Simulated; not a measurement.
# Pb4Sr2Al4, PBE: a self-consistent calculation at fixed positions

Program: an electronic-structure code (development build), plane waves with its own PAW datasets. The cell is disordered. It was generated, and needn't be a real material.

## Input

Lengths are in Å, energies in eV and positions fractional. Keys for the starting density, mixing and convergence are left out.

```yaml
crystal:
  lattice:
    - [5.84604, -0.151694, 0.866046]
    - [1.440716, 6.522953, 0.075774]
    - [-0.453516, -0.32536, 6.105565]
  atoms:
    - { symbol: Pb, position: [0.20506, 0.372348, 0.863132] }
    - { symbol: Pb, position: [0.023144, 0.767779, 0.726354] }
    - { symbol: Pb, position: [0.819238, 0.055857, 0.381225] }
    - { symbol: Pb, position: [0.419523, 0.811049, 0.452026] }
    - { symbol: Sr, position: [0.738532, 0.202945, 0.891805] }
    - { symbol: Sr, position: [0.530096, 0.722759, 0.925703] }
    - { symbol: Al, position: [0.032309, 0.696357, 0.160584] }
    - { symbol: Al, position: [0.007378, 0.433655, 0.459102] }
    - { symbol: Al, position: [0.397106, 0.455037, 0.260142] }
    - { symbol: Al, position: [0.343539, 0.10801, 0.189085] }
kpoints:
  mp_grid: { grid: [3, 3, 3], shift: [0.0, 0.5, 0.5] }
magnetization:
  spin_polarized: false
scf:
  occupations: { method: fermi_dirac }
  lower_state_search: "off"
hamiltonian:
  pseudopotentials: { kind: paw }
  xc: pbe
basis:
  ecutwfc: 420
```

## Result

- Free energy: -56859.8945 eV per cell, -5685.9895 eV per atom (its zero depends on the PAW datasets)
- Energy extrapolated to zero smearing: -56859.8082 eV per cell
- Valence electrons: 88
- k-points at the start of the run: 14
- Spin: not polarised

Electrons near each atom are the smooth valence density's integral over a sphere (radii in Å: Pb 1.40, Sr 1.40, Al 1.40). The spheres may overlap, only waves up to 11 Å⁻¹ are summed, and the values aren't ionic charges.

| Atom | Electrons |
|---|---|
| Pb 1 | 12.30 |
| Pb 2 | 12.35 |
| Pb 3 | 12.17 |
| Pb 4 | 12.28 |
| Sr 5 | 8.21 |
| Sr 6 | 8.26 |
| Al 7 | 2.24 |
| Al 8 | 2.09 |
| Al 9 | 2.37 |
| Al 10 | 2.23 |

Long-wave Fourier components of the smooth valence density, as its integral over the cell times exp(-iG·r), in electrons:

| h k l | d, Å | Re | Im |
|---|---|---|---|
| 0 1 0 | 6.542 | 6.66 | 9.75 |
| 0 0 1 | 6.098 | -0.88 | 11.4 |
| 1 0 0 | 5.782 | 2.41 | -2.09 |
| 1 1 0 | 4.824 | 6.22 | 9.71 |
| 0 1 -1 | 4.630 | -10.4 | -0.87 |
| 1 0 1 | 4.390 | 5.41 | 6.47 |
| 0 1 1 | 4.309 | -16.5 | -20.6 |
| 1 0 -1 | 4.026 | -7.81 | -10.9 |
| 1 -1 0 | 3.966 | -6.41 | 20.1 |
| 1 1 1 | 3.819 | -14.6 | -1.91 |
| 1 1 -1 | 3.749 | 0.80 | 7.12 |
| 1 -1 1 | 3.493 | 13.0 | 0.78 |
| 0 2 0 | 3.271 | -16.3 | 5.59 |
| 1 -1 -1 | 3.178 | 0.20 | -2.49 |

This state isn't known to be the ground state.
